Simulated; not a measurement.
# Bi2Ag2K4, r2SCAN0: a self-consistent calculation at fixed positions

Program: an electronic-structure code (development build), plane waves with its own PAW datasets. The cell is strained, with displaced atoms. It was generated, and needn't be a real material.

## Input

Lengths are in Å, energies in eV and positions fractional. Keys for the starting density, mixing and convergence are left out.

```yaml
crystal:
  lattice:
    - [5.284789, 4.15915, -0.087894]
    - [5.319471, -4.202855, -0.048286]
    - [0.081631, 0.029918, -6.299587]
  atoms:
    - { symbol: Bi, position: [0.238232, 0.767777, 0.755701] }
    - { symbol: Bi, position: [0.767252, 0.22969, 0.249837] }
    - { symbol: Ag, position: [0.488809, 0.499983, 0.998489] }
    - { symbol: Ag, position: [0.510866, 0.503246, 0.496425] }
    - { symbol: K, position: [0.674595, 0.977634, 0.734733] }
    - { symbol: K, position: [0.325072, 0.026461, 0.248578] }
    - { symbol: K, position: [0.974203, 0.677506, 0.271251] }
    - { symbol: K, position: [0.024727, 0.32898, 0.766686] }
kpoints:
  mp_grid: { grid: [2, 2, 2], shift: [0, 0, 0] }
magnetization:
  spin_polarized: false
scf:
  occupations: { method: fermi_dirac, width: 0.1195 }
hamiltonian:
  pseudopotentials: { kind: paw }
  xc: r2scan0
basis:
  ecutwfc: 500
```

## Result

The hybrid ran on the mesh above. Its free energy and density were then corrected to a 3×3×3 mesh, by adding the change that an r2SCAN run showed between the two meshes.

- Free energy: -46197.0981 eV per cell, -5774.6373 eV per atom (its zero depends on the PAW datasets)
- Valence electrons: 104
- k-points at the start of the run: 8
- Spin: not polarised

Electrons near each atom are the smooth valence density's integral over a sphere (radii in Å: Bi 1.40, Ag 1.40, K 1.40). The spheres may overlap, only waves up to 11 Å⁻¹ are summed, and the values aren't ionic charges.

| Atom | Electrons |
|---|---|
| Bi 1 | 13.01 |
| Bi 2 | 13.00 |
| Ag 3 | 18.08 |
| Ag 4 | 18.09 |
| K 5 | 7.83 |
| K 6 | 7.83 |
| K 7 | 7.83 |
| K 8 | 7.83 |

Long-wave Fourier components of the smooth valence density, as the integral over the cell of the density times exp(-iG·r), in electrons:

| h k l | d, Å | Re | Im |
|---|---|---|---|
| 0 1 0 | 6.592 | -23.5 | 0.32 |
| 1 0 0 | 6.538 | -24.1 | -0.03 |
| 0 0 1 | 6.298 | -0.39 | -0.24 |
| 1 1 0 | 5.301 | 40.6 | -0.29 |
| 1 0 1 | 4.590 | 12.9 | -3.61 |
| 0 1 1 | 4.573 | -13.2 | -1.67 |
| 0 1 -1 | 4.535 | 12.2 | -1.21 |
| 1 0 -1 | 4.484 | -12.5 | -3.28 |
| 1 -1 0 | 4.181 | 1.45 | 0.72 |
| 1 1 1 | 4.108 | 1.24 | 0.38 |
| 1 1 -1 | 4.005 | 0.36 | 0.88 |
| 1 -1 1 | 3.499 | -17.8 | 1.65 |
| 1 -1 -1 | 3.468 | 17.4 | 2.98 |
| 0 2 0 | 3.296 | 14.2 | -0.83 |

This state isn't known to be the ground state.
